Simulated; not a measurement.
# Gd2Hg2, a composed functional: a self-consistent calculation at fixed positions

Program: an electronic-structure code (development build), plane waves with its own PAW datasets. The cell matches entry 1523855 of the Crystallography Open Database, at 0.998 times its volume per atom.

## Input

Lengths are in Å, energies in eV and positions fractional. Keys for the starting density, mixing and convergence are left out.

```yaml
crystal:
  lattice:
    - [3.71584182, 3.71584182, 0.0]
    - [0.0, 3.71584182, 3.71584182]
    - [3.71584182, 0.0, 3.71584182]
  atoms:
    - { symbol: Gd, position: [0.0, 0.0, 0.0], spin: 7.0 }
    - { symbol: Gd, position: [0.5, 0.5, 0.5], spin: 7.0 }
    - { symbol: Hg, position: [0.25, 0.25, 0.25] }
    - { symbol: Hg, position: [0.75, 0.75, 0.75] }
kpoints:
  mp_grid: { grid: [4, 4, 4], shift: [0.0, 0.0, 0.0] }
magnetization:
  spin_polarized: true
scf:
  occupations: { method: fermi_dirac }
  lower_state_search: "off"
hamiltonian:
  pseudopotentials: { kind: paw }
  xc:
    exchange: { pbe: { weight: 1.0, kappa: 1.033, mu: 0.1086 } }
    correlation: { pbe: 1.0 }
basis:
  ecutwfc: 420
```

## Result

- Free energy: -45654.3851 eV per cell, -11413.5963 eV per atom (its zero depends on the PAW datasets)
- Energy extrapolated to zero smearing: -45654.3070 eV per cell
- Valence electrons: 76
- k-points at the start of the run: 8
- Spin: collinear
- Total spin moment of the cell: about 14.7 μB

Electrons near each atom are the smooth valence density's integral over a sphere (radii in Å: Gd 1.40, Hg 1.40). The spheres may overlap, only waves up to 11 Å⁻¹ are summed, and the values aren't ionic charges. The spin moments are the program's own, from other spheres that don't overlap.

| Atom | Electrons | Spin moment, μB |
|---|---|---|
| Gd 1 | 15.68 | 7.07 |
| Gd 2 | 15.68 | 7.07 |
| Hg 3 | 18.66 | 0.03 |
| Hg 4 | 18.66 | 0.03 |

Long-wave Fourier components of the smooth valence density, as its integral over the cell times exp(-iG·r), in electrons:

| h k l | d, Å | Re | Im |
|---|---|---|---|
| 1 0 1 | 3.716 | -4.76 | 0.00 |
| 1 1 0 | 3.716 | -4.76 | 0.00 |
| 0 1 1 | 3.716 | -4.76 | 0.00 |
| 0 1 -1 | 2.627 | 40.3 | 0.00 |
| 1 2 1 | 2.627 | 40.3 | 0.00 |
| 1 -1 0 | 2.627 | 40.3 | 0.00 |
| 2 1 1 | 2.627 | 40.3 | 0.00 |
| 1 0 -1 | 2.627 | 40.3 | 0.00 |
| 1 1 2 | 2.627 | 40.3 | 0.00 |
| 0 2 0 | 2.145 | -2.45 | 0.00 |
| 2 0 0 | 2.145 | -2.45 | 0.00 |
| 2 2 2 | 2.145 | -2.45 | 0.00 |
| 0 0 2 | 2.145 | -2.45 | 0.00 |
| 2 0 2 | 1.858 | 25.2 | 0.00 |

This state isn't known to be the ground state.
